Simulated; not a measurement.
# Li4Zn4P4Mg, PBE: a self-consistent calculation at fixed positions

Program: an electronic-structure code (development build), plane waves with its own PAW datasets. The cell is a crystal's, with a point defect. It was generated, and needn't be a real material.

## Input

Lengths are in Å, energies in eV and positions fractional. Keys for the starting density, mixing and convergence are left out.

```yaml
crystal:
  lattice:
    - [-2.943698, 2.917677, 5.956173]
    - [2.913872, -2.910325, 5.937585]
    - [2.945909, 2.931124, -0.005619]
  atoms:
    - { symbol: Li, position: [0.373301, 0.362699, 0.497048] }
    - { symbol: Li, position: [0.383877, 0.889686, 0.997962] }
    - { symbol: Li, position: [0.863032, 0.366737, 0.980594] }
    - { symbol: Li, position: [0.892292, 0.86675, 0.48297] }
    - { symbol: Zn, position: [0.132809, 0.11917, 0.532642] }
    - { symbol: Zn, position: [0.142376, 0.602455, 0.969642] }
    - { symbol: Zn, position: [0.617746, 0.119542, 0.000822] }
    - { symbol: Zn, position: [0.618429, 0.600743, 0.490773] }
    - { symbol: P, position: [0.994587, 0.005873, 0.990747] }
    - { symbol: P, position: [0.000972, 0.50053, 0.462864] }
    - { symbol: P, position: [0.506289, 0.009, 0.485778] }
    - { symbol: P, position: [0.487116, 0.515024, 0.021928] }
    - { symbol: Mg, position: [0.185785, 0.756332, 0.408039] }
kpoints:
  mp_grid: { grid: [3, 3, 4], shift: [0.5, 0.0, 0.5] }
magnetization:
  spin_polarized: false
scf:
  occupations: { method: fermi_dirac, width: 0.0139 }
hamiltonian:
  pseudopotentials: { kind: paw }
  xc: pbe
basis:
  ecutwfc: 420
```

## Result

- Free energy: -19043.5432 eV per cell, -1464.8879 eV per atom (its zero depends on the PAW datasets)
- Energy extrapolated to zero smearing: -19043.5411 eV per cell
- Valence electrons: 90
- k-points at the start of the run: 18
- Spin: not polarised

Electrons near each atom are the smooth valence density's integral over a sphere (radii in Å: Li 1.40, Zn 1.40, P 1.39, Mg 1.40). The spheres may overlap, only waves up to 11 Å⁻¹ are summed, and the values aren't ionic charges.

| Atom | Electrons |
|---|---|
| Li 1 | 3.00 |
| Li 2 | 2.95 |
| Li 3 | 2.85 |
| Li 4 | 3.12 |
| Zn 5 | 11.33 |
| Zn 6 | 11.57 |
| Zn 7 | 11.27 |
| Zn 8 | 11.28 |
| P 9 | 4.62 |
| P 10 | 4.59 |
| P 11 | 4.57 |
| P 12 | 4.64 |
| Mg 13 | 9.53 |

Long-wave Fourier components of the smooth valence density, as its integral over the cell times exp(-iG·r), in electrons:

| h k l | d, Å | Re | Im |
|---|---|---|---|
| 1 0 0 | 6.800 | 1.64 | -10.3 |
| 0 1 0 | 6.772 | -0.86 | 6.92 |
| 1 1 0 | 5.947 | 8.96 | 3.72 |
| 0 0 1 | 4.156 | -6.75 | -2.42 |
| 1 -1 0 | 4.131 | -7.22 | -3.04 |
| 2 1 0 | 3.581 | 5.59 | -4.45 |
| 1 2 0 | 3.568 | -4.79 | 8.74 |
| 1 0 -1 | 3.555 | -2.38 | 4.39 |
| 0 1 1 | 3.546 | 5.18 | -5.59 |
| 0 1 -1 | 3.538 | -4.77 | -7.16 |
| 1 0 1 | 3.537 | -3.99 | 6.88 |
| 1 1 -1 | 3.411 | -0.99 | 28.4 |
| 1 1 1 | 3.402 | 2.34 | 21.5 |
| 2 0 0 | 3.400 | 3.00 | -32.8 |

This state isn't known to be the ground state.
